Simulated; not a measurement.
# Cl6K2Ti, PBEsol: a self-consistent calculation at fixed positions

Program: an electronic-structure code (development build), plane waves with its own PAW datasets. The cell is strained, with displaced atoms. It was generated, and needn't be a real material.

## Input

Lengths are in Å, energies in eV and positions fractional. Keys for the starting density, mixing and convergence are left out.

```yaml
crystal:
  lattice:
    - [0.05425, 5.112893, 4.942412]
    - [4.946958, 0.070156, 4.926506]
    - [4.959975, 5.110004, 0.057139]
  atoms:
    - { symbol: Cl, position: [0.752649, 0.255244, 0.24146] }
    - { symbol: Cl, position: [0.234435, 0.756183, 0.239674] }
    - { symbol: Cl, position: [0.239884, 0.767655, 0.742346] }
    - { symbol: Cl, position: [0.765326, 0.24704, 0.758834] }
    - { symbol: Cl, position: [0.230658, 0.240101, 0.76523] }
    - { symbol: Cl, position: [0.765976, 0.764446, 0.230595] }
    - { symbol: K, position: [0.244962, 0.238016, 0.259521] }
    - { symbol: K, position: [0.754574, 0.75187, 0.740964] }
    - { symbol: Ti, position: [0.997868, 0.991095, 0.013267] }
kpoints:
  mp_grid: { grid: [3, 3, 3], shift: [0.5, 0.0, 0.0] }
magnetization:
  spin_polarized: false
scf:
  occupations: { method: fermi_dirac }
hamiltonian:
  pseudopotentials: { kind: paw }
  xc: pbesol
basis:
  ecutwfc: 420
```

## Result

- Free energy: -11886.7605 eV per cell, -1320.7512 eV per atom (its zero depends on the PAW datasets)
- Energy extrapolated to zero smearing: -11886.7604 eV per cell
- Valence electrons: 72
- k-points at the start of the run: 14
- Spin: not polarised

Electrons near each atom are the smooth valence density's integral over a sphere (radii in Å: Cl 1.28, K 1.40, Ti 1.40). The spheres may overlap, only waves up to 11 Å⁻¹ are summed, and the values aren't ionic charges.

| Atom | Electrons |
|---|---|
| Cl 1 | 6.18 |
| Cl 2 | 6.20 |
| Cl 3 | 6.18 |
| Cl 4 | 6.18 |
| Cl 5 | 6.20 |
| Cl 6 | 6.22 |
| K 7 | 7.78 |
| K 8 | 7.78 |
| Ti 9 | 10.97 |

Long-wave Fourier components of the smooth valence density, as its integral over the cell times exp(-iG·r), in electrons:

| h k l | d, Å | Re | Im |
|---|---|---|---|
| 1 1 1 | 5.806 | 12.3 | -0.13 |
| 1 0 0 | 5.722 | 13.3 | 0.15 |
| 0 0 1 | 5.717 | 11.1 | -0.69 |
| 0 1 0 | 5.699 | 12.3 | 0.43 |
| 1 0 1 | 5.076 | 6.83 | 0.36 |
| 0 1 1 | 4.926 | 6.61 | -0.53 |
| 1 1 0 | 4.905 | 6.88 | -0.39 |
| 1 1 2 | 3.559 | 10.9 | -0.71 |
| 2 1 1 | 3.553 | 11.2 | 0.47 |
| 1 -1 0 | 3.511 | 10.9 | -1.39 |
| 0 1 -1 | 3.502 | 10.8 | 0.82 |
| 1 2 1 | 3.490 | 10.8 | 1.57 |
| 1 0 -1 | 3.462 | 10.9 | 1.03 |
| 2 1 2 | 3.069 | 5.34 | -0.63 |

This state isn't known to be the ground state.
